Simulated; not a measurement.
# O6Cr2, LDA +U with spin-orbit coupling: a self-consistent calculation at fixed positions

Program: an electronic-structure code (development build), plane waves with its own PAW datasets. The cell is strained, with displaced atoms. It was generated, and needn't be a real material.

## Input

Lengths are in Å, energies in eV and positions fractional. Keys for the starting density, mixing and convergence are left out.

```yaml
crystal:
  lattice:
    - [2.44354399, 4.35322781, -0.0003449]
    - [2.48546188, -4.37668753, 0.0600144]
    - [-0.07155606, 0.04050993, -5.85042907]
  atoms:
    - { symbol: O, position: [0.14180303, 0.45030785, 0.74132952] }
    - { symbol: O, position: [0.45311708, 0.12944088, 0.26015309] }
    - { symbol: Cr, position: [0.90493582, 0.10629323, 0.75002854], spin: 3, spin_axis: [-0.01223, 0.00692, -0.9999] }
    - { symbol: Cr, position: [0.10982205, 0.90226486, 0.25517412], spin: 3, spin_axis: [-0.01223, 0.00692, -0.9999] }
    - { symbol: O, position: [0.88377946, 0.88492403, 0.00831267] }
    - { symbol: O, position: [0.87227376, 0.87743781, 0.5092351] }
    - { symbol: O, position: [0.64087695, 0.1932036, 0.75779844] }
    - { symbol: O, position: [0.22176773, 0.66553349, 0.25241261] }
kpoints:
  mp_grid: { grid: [4, 4, 3], shift: [0.0, 0.5, 0.0] }
magnetization:
  noncollinear: true
  spin_orbit: true
scf:
  occupations: { method: cold, width: 0.0119 }
hamiltonian:
  pseudopotentials: { kind: paw_fr }
  xc: lda
  hubbard:
    projectors: all-electron-ortho-atomic
    sites: [{ species: Cr, l: d, u_eff: 3.63 }]
basis:
  ecutwfc: 420
```

## Result

- Free energy: -9962.7895 eV per cell, -1245.3487 eV per atom (its zero depends on the PAW datasets)
- Energy extrapolated to zero smearing: -9962.7895 eV per cell
- Valence electrons: 64
- k-points at the start of the run: 48
- Spin: spinor wavefunctions, with every site's spin moment under 0.01 μB

Electrons near each atom are the smooth valence density's integral over a sphere (radii in Å: O 0.95, Cr 1.40). The spheres may overlap, only waves up to 11 Å⁻¹ are summed, and the values aren't ionic charges.

| Atom | Electrons |
|---|---|
| O 1 | 5.74 |
| O 2 | 5.79 |
| Cr 3 | 16.60 |
| Cr 4 | 16.72 |
| O 5 | 5.61 |
| O 6 | 5.65 |
| O 7 | 5.62 |
| O 8 | 5.67 |

Eigenvalues of the Hubbard occupation matrices (spin and orbital together):

- Cr 3 3d: 0.41 0.41 0.42 0.42 0.43 0.43 0.46 0.46 0.48 0.48
- Cr 4 3d: 0.40 0.40 0.42 0.42 0.43 0.43 0.46 0.46 0.49 0.49

Long-wave Fourier components of the smooth valence density, as its integral over the cell times exp(-iG·r), in electrons:

| h k l | d, Å | Re | Im |
|---|---|---|---|
| 0 0 1 | 5.849 | -0.85 | 0.06 |
| 1 -1 0 | 4.364 | 2.66 | 0.42 |
| 0 1 0 | 4.308 | 22.9 | 0.89 |
| 1 0 0 | 4.274 | 20.8 | -0.16 |
| 1 -1 1 | 3.521 | -24.7 | 0.88 |
| 0 1 -1 | 3.516 | -18.5 | 3.72 |
| 1 -1 -1 | 3.475 | 24.5 | -0.66 |
| 1 0 -1 | 3.475 | 18.0 | -3.74 |
| 1 0 1 | 3.428 | -17.9 | 4.71 |
| 0 1 1 | 3.424 | 18.3 | -4.32 |
| 0 0 2 | 2.924 | -26.5 | 0.22 |
| 1 -2 0 | 2.516 | 4.34 | -13.9 |
| 2 -1 0 | 2.495 | 5.98 | 14.5 |
| 1 1 0 | 2.464 | 14.6 | 15.9 |

This state isn't known to be the ground state.
